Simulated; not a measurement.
# Ba2O6NaOs, LC-ωPBE: a self-consistent calculation at fixed positions

Program: an electronic-structure code (development build), plane waves with its own PAW datasets. The cell is strained, with displaced atoms. It was generated, and needn't be a real material.

## Input

Lengths are in Å, energies in eV and positions fractional. Keys for the starting density, mixing and convergence are left out.

```yaml
crystal:
  lattice:
    - [-0.021377, 4.029949, 4.083739]
    - [4.066108, -0.015407, 4.07777]
    - [4.077626, 4.035497, -0.026924]
  atoms:
    - { symbol: Ba, position: [0.252011, 0.239991, 0.260045] }
    - { symbol: Ba, position: [0.746044, 0.757562, 0.749888] }
    - { symbol: O, position: [0.780245, 0.220285, 0.221925] }
    - { symbol: O, position: [0.219185, 0.777748, 0.223573] }
    - { symbol: O, position: [0.221767, 0.774813, 0.778956] }
    - { symbol: O, position: [0.778647, 0.228652, 0.772729] }
    - { symbol: O, position: [0.231882, 0.229371, 0.763813] }
    - { symbol: O, position: [0.784862, 0.769502, 0.230367] }
    - { symbol: Na, position: [0.50607, 0.504902, 0.490774] }
    - { symbol: Os, position: [0.008049, 0.000636, 0.990284] }
kpoints:
  mp_grid: { grid: [2, 2, 2], shift: [0, 0, 0] }
magnetization:
  spin_polarized: false
scf:
  occupations: { method: fermi_dirac }
hamiltonian:
  pseudopotentials: { kind: paw }
  xc: lc_wpbe
basis:
  ecutwfc: 420
```

## Result

The hybrid ran on the mesh above. Its free energy and density were then corrected to a 4×4×4 mesh, by adding the change that a PBE run showed between the two meshes.

- Free energy: -28168.5595 eV per cell, -2816.8560 eV per atom (its zero depends on the PAW datasets)
- Valence electrons: 81
- k-points at the start of the run: 8
- Spin: not polarised

Electrons near each atom are the smooth valence density's integral over a sphere (radii in Å: Ba 1.40, O 0.95, Na 1.40, Os 1.40). The spheres may overlap, only waves up to 11 Å⁻¹ are summed, and the values aren't ionic charges.

| Atom | Electrons |
|---|---|
| Ba 1 | 7.34 |
| Ba 2 | 7.34 |
| O 3 | 5.80 |
| O 4 | 5.84 |
| O 5 | 5.84 |
| O 6 | 5.82 |
| O 7 | 5.78 |
| O 8 | 5.79 |
| Na 9 | 8.70 |
| Os 10 | 16.86 |

Long-wave Fourier components of the smooth valence density, as the integral over the cell of the density times exp(-iG·r), in electrons:

| h k l | d, Å | Re | Im |
|---|---|---|---|
| 0 0 1 | 4.719 | 8.59 | 0.27 |
| 1 0 0 | 4.710 | 9.82 | -0.35 |
| 0 1 0 | 4.702 | 9.80 | 0.17 |
| 1 1 1 | 4.678 | 9.98 | 0.08 |
| 1 1 0 | 4.094 | 18.7 | -0.81 |
| 0 1 1 | 4.082 | 19.0 | 1.10 |
| 1 0 1 | 4.040 | 19.0 | -0.11 |
| 1 0 -1 | 2.902 | 13.3 | -0.72 |
| 0 1 -1 | 2.883 | 13.0 | -0.32 |
| 1 2 1 | 2.879 | 13.2 | -0.46 |
| 1 -1 0 | 2.875 | 13.4 | -0.99 |
| 2 1 1 | 2.868 | 13.4 | -0.11 |
| 1 1 2 | 2.868 | 13.1 | 0.34 |
| 1 1 -1 | 2.474 | 0.53 | 0.17 |

This state isn't known to be the ground state.
